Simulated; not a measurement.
# Cr4O6, a composed functional: a self-consistent calculation at fixed positions

Program: an electronic-structure code (development build), plane waves with its own PAW datasets. The cell is strained, with displaced atoms. It was generated, and needn't be a real material.

## Input

Lengths are in Å, energies in eV and positions fractional. Keys for the starting density, mixing and convergence are left out.

```yaml
crystal:
  lattice:
    - [5.44710135, 0.00070852, -0.00658452]
    - [3.12490536, 4.44511589, -0.00226512]
    - [3.11951388, 1.62193427, 4.16527629]
  atoms:
    - { symbol: Cr, position: [0.10221402, 0.10381225, 0.09866578] }
    - { symbol: Cr, position: [0.39858875, 0.40501388, 0.4004548] }
    - { symbol: Cr, position: [0.90357746, 0.89619754, 0.8948102] }
    - { symbol: Cr, position: [0.60472333, 0.59750002, 0.60122725] }
    - { symbol: O, position: [0.70241756, 0.79748959, 0.2515483] }
    - { symbol: O, position: [0.24751852, 0.70275997, 0.79769355] }
    - { symbol: O, position: [0.79881728, 0.25599886, 0.69614386] }
    - { symbol: O, position: [0.30239397, 0.19982252, 0.74766139] }
    - { symbol: O, position: [0.75192037, 0.3051829, 0.19711666] }
    - { symbol: O, position: [0.19835081, 0.7550822, 0.2970551] }
kpoints:
  mp_grid: { grid: [4, 4, 4], shift: [0.5, 0.5, 0.0] }
magnetization:
  spin_polarized: false
scf:
  occupations: { method: fermi_dirac }
  lower_state_search: "off"
hamiltonian:
  pseudopotentials: { kind: paw }
  xc: { exchange: { slater: 0.75, rpbe: 0.25 }, correlation: vwn5 }
basis:
  ecutwfc: 420
```

## Result

- Free energy: -16723.3896 eV per cell, -1672.3390 eV per atom (its zero depends on the PAW datasets)
- Energy extrapolated to zero smearing: -16723.2763 eV per cell
- Valence electrons: 92
- k-points at the start of the run: 32
- Spin: not polarised

Electrons near each atom are the smooth valence density's integral over a sphere (radii in Å: Cr 1.40, O 0.95). The spheres may overlap, only waves up to 11 Å⁻¹ are summed, and the values aren't ionic charges.

| Atom | Electrons |
|---|---|
| Cr 1 | 18.37 |
| Cr 2 | 18.29 |
| Cr 3 | 18.19 |
| Cr 4 | 18.46 |
| O 5 | 6.34 |
| O 6 | 6.43 |
| O 7 | 6.45 |
| O 8 | 6.39 |
| O 9 | 6.37 |
| O 10 | 6.44 |

Long-wave Fourier components of the smooth valence density, as its integral over the cell times exp(-iG·r), in electrons:

| h k l | d, Å | Re | Im |
|---|---|---|---|
| 1 1 1 | 4.604 | -0.87 | -0.18 |
| 0 0 1 | 4.168 | -0.27 | 0.43 |
| 1 0 0 | 4.155 | 0.46 | -0.06 |
| 0 1 0 | 4.142 | -0.79 | 0.25 |
| 1 1 0 | 3.692 | 21.6 | -0.63 |
| 1 0 1 | 3.682 | 21.5 | -0.32 |
| 0 1 1 | 3.681 | 21.7 | 0.09 |
| 1 1 2 | 2.711 | -36.1 | -0.15 |
| 2 1 1 | 2.708 | -36.0 | 0.79 |
| 1 2 1 | 2.700 | -35.7 | 0.28 |
| 1 0 -1 | 2.522 | 24.9 | -0.58 |
| 0 1 -1 | 2.517 | 24.8 | -0.27 |
| 1 -1 0 | 2.507 | 24.8 | -1.02 |
| 2 2 1 | 2.334 | -0.22 | -0.39 |

This state isn't known to be the ground state.
